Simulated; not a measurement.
# Mg4Li4N4, a composed functional: a self-consistent calculation at fixed positions

Program: an electronic-structure code (development build), plane waves with its own PAW datasets. The cell matches entry 1526992 of the Crystallography Open Database, at 1.046 times its volume per atom.

## Input

Lengths are in Å, energies in eV and positions fractional. Keys for the starting density, mixing and convergence are left out.

```yaml
crystal:
  lattice:
    - [7.267078, 0.0, 0.0]
    - [0.0, 3.560052, 0.0]
    - [0.0, 0.0, 5.090223]
  atoms:
    - { symbol: Mg, position: [0.1442, 0.25, 0.0203] }
    - { symbol: Mg, position: [0.3558, 0.75, 0.5203] }
    - { symbol: Mg, position: [0.6442, 0.25, 0.4797] }
    - { symbol: Mg, position: [0.8558, 0.75, 0.9797] }
    - { symbol: Li, position: [0.0948, 0.25, 0.5281] }
    - { symbol: Li, position: [0.4052, 0.75, 0.0281] }
    - { symbol: Li, position: [0.5948, 0.25, 0.9719] }
    - { symbol: Li, position: [0.9052, 0.75, 0.4719] }
    - { symbol: "N", position: [0.3792, 0.25, 0.269] }
    - { symbol: "N", position: [0.1208, 0.75, 0.769] }
    - { symbol: "N", position: [0.8792, 0.25, 0.231] }
    - { symbol: "N", position: [0.6208, 0.75, 0.731] }
kpoints:
  mp_grid: { grid: [3, 5, 4], shift: [0.0, 0.0, 0.5] }
magnetization:
  spin_polarized: false
scf:
  occupations: { method: fermi_dirac }
  lower_state_search: "off"
hamiltonian:
  pseudopotentials: { kind: paw }
  xc:
    exchange: { pbe: { weight: 1.0, kappa: 1.149, mu: 0.1323 } }
    correlation: lyp
basis:
  ecutwfc: 420
```

## Result

- Free energy: -9988.7232 eV per cell, -832.3936 eV per atom (its zero depends on the PAW datasets)
- Energy extrapolated to zero smearing: -9988.7232 eV per cell
- Valence electrons: 72
- k-points at the start of the run: 12
- Spin: not polarised

Electrons near each atom are the smooth valence density's integral over a sphere (radii in Å: Mg 1.40, Li 1.40, N 1.02). The spheres may overlap, only waves up to 11 Å⁻¹ are summed, and the values aren't ionic charges.

| Atom | Electrons |
|---|---|
| Mg 1 | 9.44 |
| Mg 2 | 9.44 |
| Mg 3 | 9.44 |
| Mg 4 | 9.44 |
| Li 5 | 3.25 |
| Li 6 | 3.25 |
| Li 7 | 3.25 |
| Li 8 | 3.25 |
| N 9 | 4.82 |
| N 10 | 4.82 |
| N 11 | 4.82 |
| N 12 | 4.82 |

Long-wave Fourier components of the smooth valence density, as its integral over the cell times exp(-iG·r), in electrons:

| h k l | d, Å | Re | Im |
|---|---|---|---|
| 1 0 1 | 4.169 | 14.0 | 0.00 |
| 1 0 -1 | 4.169 | 14.0 | 0.00 |
| 2 0 0 | 3.634 | -3.37 | 0.00 |
| 2 0 1 | 2.957 | 11.8 | 0.00 |
| 2 0 -1 | 2.957 | -11.8 | 0.00 |
| 0 1 1 | 2.917 | -16.2 | 0.00 |
| 0 1 -1 | 2.917 | 16.2 | 0.00 |
| 1 1 1 | 2.707 | -16.2 | 0.00 |
| 1 1 -1 | 2.707 | -16.2 | 0.00 |
| 1 -1 1 | 2.707 | 16.2 | 0.00 |
| 1 -1 -1 | 2.707 | 16.2 | 0.00 |
| 0 0 2 | 2.545 | 20.5 | 0.00 |
| 2 1 0 | 2.543 | -20.2 | 0.00 |
| 2 -1 0 | 2.543 | 20.2 | 0.00 |

This state isn't known to be the ground state.
